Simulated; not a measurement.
# Cu2C2Ni2O2, PBE with spin-orbit coupling: a self-consistent calculation at fixed positions

Program: an electronic-structure code (development build), plane waves with its own PAW datasets. The cell is a known structure type with other elements put in, at an estimated volume. It was generated, and needn't be a real material.

## Input

Lengths are in Å, energies in eV and positions fractional. Keys for the starting density, mixing and convergence are left out.

```yaml
crystal:
  lattice:
    - [3.40187107, 0.0, 0.0]
    - [0.0, 3.40187107, 0.0]
    - [0.0, 0.0, 7.69490968]
  atoms:
    - { symbol: Cu, position: [0.75, 0.25, 0.5], spin: 1, spin_axis: [0.0, 0.0, 1.0] }
    - { symbol: Cu, position: [0.25, 0.75, 0.5], spin: 1, spin_axis: [0.0, 0.0, 1.0] }
    - { symbol: C, position: [0.25, 0.25, 0.3442] }
    - { symbol: C, position: [0.75, 0.75, 0.6558] }
    - { symbol: Ni, position: [0.25, 0.75, 0.0], spin: 2, spin_axis: [0.0, 0.0, 1.0] }
    - { symbol: Ni, position: [0.75, 0.25, 0.0], spin: 2, spin_axis: [0.0, 0.0, 1.0] }
    - { symbol: O, position: [0.25, 0.25, 0.9256] }
    - { symbol: O, position: [0.75, 0.75, 0.0744] }
kpoints:
  mp_grid: { grid: [5, 5, 3], shift: [0.5, 0.5, 0.5] }
magnetization:
  noncollinear: true
  spin_orbit: true
scf:
  occupations: { method: fermi_dirac }
hamiltonian:
  pseudopotentials: { kind: paw_fr }
  xc: pbe
basis:
  ecutwfc: 420
```

## Result

- Free energy: -26555.0809 eV per cell, -3319.3851 eV per atom (its zero depends on the PAW datasets)
- Energy extrapolated to zero smearing: -26555.0015 eV per cell
- Valence electrons: 94
- k-points at the start of the run: 12
- Spin: spinor wavefunctions, with every site's spin moment under 0.01 μB

Electrons near each atom are the smooth valence density's integral over a sphere (radii in Å: Cu 1.40, C 1.06, Ni 1.38, O 0.95). The spheres may overlap, only waves up to 11 Å⁻¹ are summed, and the values aren't ionic charges.

| Atom | Electrons |
|---|---|
| Cu 1 | 19.13 |
| Cu 2 | 19.13 |
| C 3 | 3.43 |
| C 4 | 3.43 |
| Ni 5 | 19.35 |
| Ni 6 | 19.35 |
| O 7 | 5.86 |
| O 8 | 5.86 |

Long-wave Fourier components of the smooth valence density, as its integral over the cell times exp(-iG·r), in electrons:

| h k l | d, Å | Re | Im |
|---|---|---|---|
| 0 0 1 | 7.695 | 4.07 | 0.00 |
| 0 0 2 | 3.848 | 65.1 | 0.00 |
| 0 1 1 | 3.111 | 0.20 | 0.00 |
| 0 1 -1 | 3.111 | -0.20 | 0.00 |
| 1 0 1 | 3.111 | 0.20 | 0.00 |
| 1 0 -1 | 3.111 | -0.20 | 0.00 |
| 0 0 3 | 2.565 | 2.96 | 0.00 |
| 0 1 2 | 2.549 | 9.65 | 0.00 |
| 0 1 -2 | 2.549 | -9.65 | 0.00 |
| 1 0 2 | 2.549 | 9.65 | 0.00 |
| 1 0 -2 | 2.549 | -9.65 | 0.00 |
| 1 1 0 | 2.405 | 39.1 | 0.00 |
| 1 -1 0 | 2.405 | -39.1 | 0.00 |
| 1 1 1 | 2.296 | -6.31 | 0.00 |

This state isn't known to be the ground state.
